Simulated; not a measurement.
# As2Ni2Eu, PBEsol: a self-consistent calculation at fixed positions

Program: an electronic-structure code (development build), plane waves with its own PAW datasets. The cell is disordered. It was generated, and needn't be a real material.

## Input

Lengths are in Å, energies in eV and positions fractional. Keys for the starting density, mixing and convergence are left out.

```yaml
crystal:
  lattice:
    - [4.256303, 0.284276, -0.125455]
    - [-0.267264, 4.418072, -0.55195]
    - [-0.674424, 0.696981, 4.267766]
  atoms:
    - { symbol: As, position: [0.877044, 0.745749, 0.649685] }
    - { symbol: As, position: [0.482794, 0.124094, 0.541004] }
    - { symbol: Ni, position: [0.995448, 0.385724, 0.312276] }
    - { symbol: Ni, position: [0.082212, 0.227137, 0.833098] }
    - { symbol: Eu, position: [0.450796, 0.722195, 0.064108] }
kpoints:
  mp_grid: { grid: [4, 4, 4], shift: [0.0, 0.0, 0.0] }
magnetization:
  spin_polarized: false
scf:
  occupations: { method: fermi_dirac, width: 0.0127 }
  lower_state_search: "off"
hamiltonian:
  pseudopotentials: { kind: paw }
  xc: pbesol
basis:
  ecutwfc: 420
```

## Result

- Free energy: -29894.7932 eV per cell, -5978.9586 eV per atom (its zero depends on the PAW datasets)
- Energy extrapolated to zero smearing: -29894.7768 eV per cell
- Valence electrons: 83
- k-points at the start of the run: 36
- Spin: not polarised

Electrons near each atom are the smooth valence density's integral over a sphere (radii in Å: As 1.40, Ni 1.38, Eu 1.40). The spheres may overlap, only waves up to 11 Å⁻¹ are summed, and the values aren't ionic charges.

| Atom | Electrons |
|---|---|
| As 1 | 14.46 |
| As 2 | 14.32 |
| Ni 3 | 17.87 |
| Ni 4 | 17.96 |
| Eu 5 | 14.98 |

Long-wave Fourier components of the smooth valence density, as its integral over the cell times exp(-iG·r), in electrons:

| h k l | d, Å | Re | Im |
|---|---|---|---|
| 0 1 0 | 4.455 | -3.40 | -9.71 |
| 0 0 1 | 4.306 | -5.44 | 7.03 |
| 1 0 0 | 4.204 | 13.9 | -3.90 |
| 1 0 -1 | 3.307 | -2.18 | -14.8 |
| 0 1 1 | 3.175 | -2.73 | 20.5 |
| 1 1 0 | 3.085 | -26.0 | -17.5 |
| 1 -1 0 | 3.030 | -3.00 | 13.8 |
| 0 1 -1 | 3.023 | -4.19 | -7.15 |
| 1 0 1 | 2.778 | -2.18 | -4.60 |
| 1 -1 -1 | 2.685 | -0.85 | 0.69 |
| 1 1 -1 | 2.626 | 22.8 | -14.6 |
| 1 1 1 | 2.405 | 7.89 | -20.8 |
| 1 -1 1 | 2.313 | 16.0 | 36.1 |
| 0 2 0 | 2.228 | -23.7 | -2.65 |

This state isn't known to be the ground state.
